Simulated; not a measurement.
# CsSbF6, HSE06: a self-consistent calculation at fixed positions

Program: an electronic-structure code (development build), plane waves with its own PAW datasets. The cell is strained, with displaced atoms. It was generated, and needn't be a real material.

## Input

Lengths are in Å, energies in eV and positions fractional. Keys for the starting density, mixing and convergence are left out.

```yaml
crystal:
  lattice:
    - [3.972575, 2.240139, 2.75855]
    - [-4.006902, 2.286316, 2.769554]
    - [0.022827, -4.550886, 2.784295]
  atoms:
    - { symbol: Cs, position: [0.500269, 0.474622, 0.494659] }
    - { symbol: Sb, position: [0.99602, 0.99641, 0.997539] }
    - { symbol: F, position: [0.197198, 0.268966, 0.906005] }
    - { symbol: F, position: [0.912063, 0.217361, 0.297452] }
    - { symbol: F, position: [0.287368, 0.944175, 0.203087] }
    - { symbol: F, position: [0.82511, 0.72133, 0.081859] }
    - { symbol: F, position: [0.08917, 0.789125, 0.731354] }
    - { symbol: F, position: [0.737125, 0.092898, 0.817005] }
kpoints:
  mp_grid: { grid: [2, 2, 2], shift: [0, 0, 0] }
magnetization:
  spin_polarized: false
scf:
  occupations: { method: methfessel_paxton, width: 0.0908 }
hamiltonian:
  pseudopotentials: { kind: paw }
  xc: hse06
basis:
  ecutwfc: 420
```

## Result

The hybrid ran on the mesh above. Its free energy and density were then corrected to a 4×4×4 mesh, by adding the change that a PBE run showed between the two meshes.

- Free energy: -17016.6943 eV per cell, -2127.0868 eV per atom (its zero depends on the PAW datasets)
- Valence electrons: 66
- k-points at the start of the run: 8
- Spin: not polarised

Electrons near each atom are the smooth valence density's integral over a sphere (radii in Å: Cs 1.40, Sb 1.40, F 0.96). The spheres may overlap, only waves up to 11 Å⁻¹ are summed, and the values aren't ionic charges.

| Atom | Electrons |
|---|---|
| Cs 1 | 6.69 |
| Sb 2 | 14.97 |
| F 3 | 6.81 |
| F 4 | 6.74 |
| F 5 | 6.79 |
| F 6 | 6.85 |
| F 7 | 6.81 |
| F 8 | 6.86 |

Long-wave Fourier components of the smooth valence density, as its integral over the cell times exp(-iG·r), in electrons:

| h k l | d, Å | Re | Im |
|---|---|---|---|
| 0 1 0 | 5.317 | 18.4 | -2.22 |
| 0 0 1 | 5.285 | 18.8 | 0.32 |
| 1 0 0 | 5.273 | 20.0 | 0.00 |
| 1 -1 0 | 3.990 | 14.1 | -2.13 |
| 0 1 -1 | 3.967 | 16.8 | 1.58 |
| 1 0 -1 | 3.928 | 15.2 | -0.78 |
| 1 0 1 | 3.564 | 15.9 | 1.44 |
| 0 1 1 | 3.562 | 15.0 | 1.19 |
| 1 1 0 | 3.539 | 14.0 | 0.60 |
| 1 -1 1 | 3.195 | 11.0 | -0.29 |
| 1 -1 -1 | 3.173 | 13.4 | -1.46 |
| 1 1 -1 | 3.146 | 12.2 | -0.31 |
| 1 1 1 | 2.771 | -18.4 | 3.16 |
| 0 2 0 | 2.659 | -3.08 | -0.58 |

This state isn't known to be the ground state.
